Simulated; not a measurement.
# Y2Ba2Fe4O10, PBE +U: a self-consistent calculation at fixed positions

Program: an electronic-structure code (development build), plane waves with its own PAW datasets. The cell matches entry 4313212 of the Crystallography Open Database, at 1.010 times its volume per atom. It carries a charge of -1 e.

## Input

Lengths are in Å, energies in eV and positions fractional. Keys for the starting density, mixing and convergence are left out.

```yaml
crystal:
  lattice:
    - [3.94638198, 3.92645582, 0.0]
    - [0.0, 3.92645582, 7.59035997]
    - [3.94638198, 0.0, 7.59035997]
  atoms:
    - { symbol: "Y", position: [0.25, 0.75, 0.75] }
    - { symbol: "Y", position: [0.75, 0.25, 0.25] }
    - { symbol: Ba, position: [0.0, 0.0, 0.0] }
    - { symbol: Ba, position: [0.5, 0.5, 0.5] }
    - { symbol: Fe, position: [0.368005, 0.131995, 0.131995] }
    - { symbol: Fe, position: [0.868005, 0.631995, 0.631995] }
    - { symbol: Fe, position: [0.131995, 0.368005, 0.368005] }
    - { symbol: Fe, position: [0.631995, 0.868005, 0.868005] }
    - { symbol: O, position: [0.0, 0.5, 0.5] }
    - { symbol: O, position: [0.5, 0.0, 0.0] }
    - { symbol: O, position: [0.09315, 0.90685, 0.40685] }
    - { symbol: O, position: [0.59315, 0.40685, 0.90685] }
    - { symbol: O, position: [0.40685, 0.59315, 0.09315] }
    - { symbol: O, position: [0.90685, 0.09315, 0.59315] }
    - { symbol: O, position: [0.09365, 0.40635, 0.90635] }
    - { symbol: O, position: [0.59365, 0.90635, 0.40635] }
    - { symbol: O, position: [0.40635, 0.09365, 0.59365] }
    - { symbol: O, position: [0.90635, 0.59365, 0.09365] }
kpoints:
  mp_grid: { grid: [4, 4, 4], shift: [0.5, 0.0, 0.5] }
magnetization:
  spin_polarized: true
scf:
  occupations: { method: fermi_dirac }
hamiltonian:
  pseudopotentials: { kind: paw }
  xc: pbe
  hubbard:
    projectors: all-electron-ortho-atomic
    sites: [{ species: Fe, l: d, u_eff: 2.49 }]
total_charge: -1
basis:
  ecutwfc: 420
```

## Result

- Free energy: -43190.5788 eV per cell, -2399.4766 eV per atom (its zero depends on the PAW datasets)
- Energy extrapolated to zero smearing: -43190.4995 eV per cell
- Valence electrons: 167
- k-points at the start of the run: 32 (the crystal's symmetry wasn't imposed)
- Spin: collinear
- Total spin moment of the cell: about 0.0 μB

Electrons near each atom are the smooth valence density's integral over a sphere (radii in Å: Y 1.40, Ba 1.40, Fe 1.40, O 0.95). The spheres may overlap, only waves up to 11 Å⁻¹ are summed, and the values aren't ionic charges. The spin moments are the program's own, from other spheres that don't overlap.

| Atom | Electrons | Spin moment, μB |
|---|---|---|
| Y 1 | 8.89 | 0.00 |
| Y 2 | 8.91 | 0.00 |
| Ba 3 | 7.42 | 0.00 |
| Ba 4 | 7.42 | 0.00 |
| Fe 5 | 15.99 | -3.23 |
| Fe 6 | 15.99 | 3.22 |
| Fe 7 | 15.99 | -3.23 |
| Fe 8 | 15.99 | 3.22 |
| O 9 | 5.69 | 0.00 |
| O 10 | 5.69 | 0.00 |
| O 11 | 5.73 | 0.00 |
| O 12 | 5.73 | 0.00 |
| O 13 | 5.73 | 0.00 |
| O 14 | 5.73 | 0.00 |
| O 15 | 5.72 | 0.00 |
| O 16 | 5.72 | 0.00 |
| O 17 | 5.72 | 0.00 |
| O 18 | 5.72 | 0.00 |

Long-wave Fourier components of the smooth valence density, as the integral over the cell of the density times exp(-iG·r), in electrons:

| h k l | d, Å | Re | Im |
|---|---|---|---|
| 0 1 1 | 7.590 | -14.1 | 0.00 |
| 0 0 1 | 5.226 | 0.00 | 0.02 |
| 0 1 0 | 5.226 | 0.00 | 0.02 |
| 1 0 0 | 5.226 | 0.00 | -0.02 |
| 1 1 1 | 5.226 | 0.00 | 0.02 |
| 1 0 1 | 3.946 | -37.7 | 0.00 |
| 1 1 0 | 3.926 | -37.8 | 0.00 |
| 0 2 2 | 3.795 | -45.1 | 0.00 |
| 0 1 2 | 3.744 | 0.00 | 0.04 |
| 1 -1 -1 | 3.744 | 0.00 | -0.04 |
| 0 2 1 | 3.744 | 0.00 | 0.04 |
| 1 2 2 | 3.744 | 0.00 | 0.04 |
| 1 1 2 | 3.501 | -9.09 | 0.00 |
| 1 -1 0 | 3.501 | -9.09 | 0.00 |

This state isn't known to be the ground state.
